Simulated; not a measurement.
# Sr2Cr2As2, r2SCAN with spin-orbit coupling: a self-consistent calculation at fixed positions

Program: an electronic-structure code (development build), plane waves with its own PAW datasets. The cell is a known structure type with other elements put in, then strained and with its atoms displaced. It was generated, and needn't be a real material.

## Input

Lengths are in Å, energies in eV and positions fractional. Keys for the starting density, mixing and convergence are left out.

```yaml
crystal:
  lattice:
    - [4.142064, 0.00127, -0.002644]
    - [-2.069932, 3.575779, 0.004103]
    - [-0.006192, 0.007522, 9.713085]
  atoms:
    - { symbol: Sr, position: [0.001864, 0.981554, 0.993854] }
    - { symbol: Sr, position: [0.026502, 0.011846, 0.505762] }
    - { symbol: Cr, position: [0.356106, 0.708703, 0.769959], spin: 3, spin_axis: [-0.00887, -0.75109, 0.66014] }
    - { symbol: Cr, position: [0.692815, 0.344563, 0.257294], spin: 3, spin_axis: [-0.00887, -0.75109, 0.66014] }
    - { symbol: As, position: [0.347051, 0.697247, 0.254612] }
    - { symbol: As, position: [0.703447, 0.352096, 0.744023] }
kpoints:
  mp_grid: { grid: [5, 5, 2], shift: [0.5, 0.0, 0.5] }
magnetization:
  noncollinear: true
  spin_orbit: true
scf:
  occupations: { method: fermi_dirac, width: 0.143 }
hamiltonian:
  pseudopotentials: { kind: paw_fr }
  xc: r2scan
basis:
  ecutwfc: 500
```

## Result

- Free energy: -23591.3237 eV per cell, -3931.8873 eV per atom (its zero depends on the PAW datasets)
- Energy extrapolated to zero smearing: -23591.2422 eV per cell
- Valence electrons: 78
- k-points at the start of the run: 50
- Spin: spinor wavefunctions
- Total spin moment of the cell: about (-0.1, -7.0, 6.2) μB

Electrons near each atom are the smooth valence density's integral over a sphere (radii in Å: Sr 1.40, Cr 1.40, As 1.40). The spheres may overlap, only waves up to 11 Å⁻¹ are summed, and the values aren't ionic charges. The spin moments are the program's own, under a smooth weight round each atom that overlaps its neighbours', so an atom can show some of a neighbour's spin and they needn't add up to the total.

| Atom | Electrons | Spin moment (x, y, z), μB |
|---|---|---|
| Sr 1 | 8.05 | 0.00, -0.10, 0.09 |
| Sr 2 | 8.04 | 0.00, -0.07, 0.06 |
| Cr 3 | 13.41 | -0.03, -2.60, 2.29 |
| Cr 4 | 13.39 | -0.03, -2.58, 2.27 |
| As 5 | 14.42 | 0.00, -0.02, 0.02 |
| As 6 | 14.43 | 0.00, -0.04, 0.03 |

Long-wave Fourier components of the smooth valence density, as its integral over the cell times exp(-iG·r), in electrons:

| h k l | d, Å | Re | Im |
|---|---|---|---|
| 0 0 1 | 9.713 | 0.11 | 0.58 |
| 0 0 2 | 4.856 | -34.7 | 3.85 |
| 1 0 0 | 3.585 | -8.73 | 2.12 |
| 1 -1 0 | 3.583 | -14.6 | -1.34 |
| 0 1 0 | 3.576 | -7.80 | 3.30 |
| 1 -1 -1 | 3.364 | -1.48 | 1.16 |
| 1 0 -1 | 3.364 | 1.77 | -1.61 |
| 1 0 1 | 3.363 | -2.28 | 0.07 |
| 1 -1 1 | 3.360 | 1.30 | 1.43 |
| 0 1 1 | 3.358 | 1.24 | 3.14 |
| 0 1 -1 | 3.354 | -0.72 | 2.15 |
| 0 0 3 | 3.238 | -0.16 | 1.76 |
| 1 -1 -2 | 2.886 | 33.2 | 1.08 |
| 1 0 -2 | 2.885 | 23.7 | -1.89 |

This state isn't known to be the ground state.
